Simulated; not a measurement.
# O8Ce2Lu2, r2SCAN: a self-consistent calculation at fixed positions

Program: an electronic-structure code (development build), plane waves with its own PAW datasets. The cell is a known structure type with other elements put in, at an estimated volume. It was generated, and needn't be a real material.

## Input

Lengths are in Å, energies in eV and positions fractional. Keys for the starting density, mixing and convergence are left out.

```yaml
crystal:
  lattice:
    - [5.622715, 0.0, 0.0]
    - [0.0, 5.820154, 0.0]
    - [-0.575309, 0.0, 5.401165]
  atoms:
    - { symbol: O, position: [0.0995, 0.0844, 0.2505] }
    - { symbol: O, position: [0.4005, 0.0844, 0.7495] }
    - { symbol: O, position: [0.9005, 0.9156, 0.7495] }
    - { symbol: O, position: [0.5995, 0.9156, 0.2505] }
    - { symbol: O, position: [0.5018, 0.433, 0.2704] }
    - { symbol: O, position: [0.9982, 0.433, 0.7296] }
    - { symbol: O, position: [0.4982, 0.567, 0.7296] }
    - { symbol: O, position: [0.0018, 0.567, 0.2704] }
    - { symbol: Ce, position: [0.25, 0.3038, 0.0] }
    - { symbol: Ce, position: [0.75, 0.6962, 0.0] }
    - { symbol: Lu, position: [0.25, 0.7681, 0.5] }
    - { symbol: Lu, position: [0.75, 0.2319, 0.5] }
kpoints:
  mp_grid: { grid: [3, 3, 4], shift: [0.5, 0.5, 0.5] }
magnetization:
  spin_polarized: false
scf:
  occupations: { method: gaussian, width: 0.2339 }
  lower_state_search: standard
hamiltonian:
  pseudopotentials: { kind: paw }
  xc: r2scan
basis:
  ecutwfc: 500
```

## Result

- Free energy: -47230.4483 eV per cell, -3935.8707 eV per atom (its zero depends on the PAW datasets)
- Energy extrapolated to zero smearing: -47230.3543 eV per cell
- Valence electrons: 122
- k-points at the start of the run: 12
- Spin: not polarised

Electrons near each atom are the smooth valence density's integral over a sphere (radii in Å: O 0.95, Ce 1.40, Lu 1.40). The spheres may overlap, only waves up to 11 Å⁻¹ are summed, and the values aren't ionic charges.

| Atom | Electrons |
|---|---|
| O 1 | 5.61 |
| O 2 | 5.61 |
| O 3 | 5.61 |
| O 4 | 5.61 |
| O 5 | 5.74 |
| O 6 | 5.74 |
| O 7 | 5.74 |
| O 8 | 5.74 |
| Ce 9 | 9.78 |
| Ce 10 | 9.78 |
| Lu 11 | 22.86 |
| Lu 12 | 22.86 |

Long-wave Fourier components of the smooth valence density, as its integral over the cell times exp(-iG·r), in electrons:

| h k l | d, Å | Re | Im |
|---|---|---|---|
| 0 1 0 | 5.820 | -1.96 | 0.00 |
| 0 0 1 | 5.401 | -29.1 | 0.00 |
| 1 1 0 | 4.032 | 20.2 | 0.00 |
| 1 -1 0 | 4.032 | -20.2 | 0.00 |
| 0 1 1 | 3.959 | -6.41 | 0.00 |
| 0 1 -1 | 3.959 | -6.41 | 0.00 |
| 1 1 -1 | 3.356 | -46.4 | 0.00 |
| 1 -1 -1 | 3.356 | 46.4 | 0.00 |
| 1 1 1 | 3.119 | -44.0 | 0.00 |
| 1 -1 1 | 3.119 | 44.0 | 0.00 |
| 0 2 0 | 2.910 | -19.1 | 0.00 |
| 2 0 0 | 2.796 | -18.2 | 0.00 |
| 0 0 2 | 2.701 | 6.62 | 0.00 |
| 2 0 -1 | 2.598 | 38.5 | 0.00 |

This state isn't known to be the ground state.
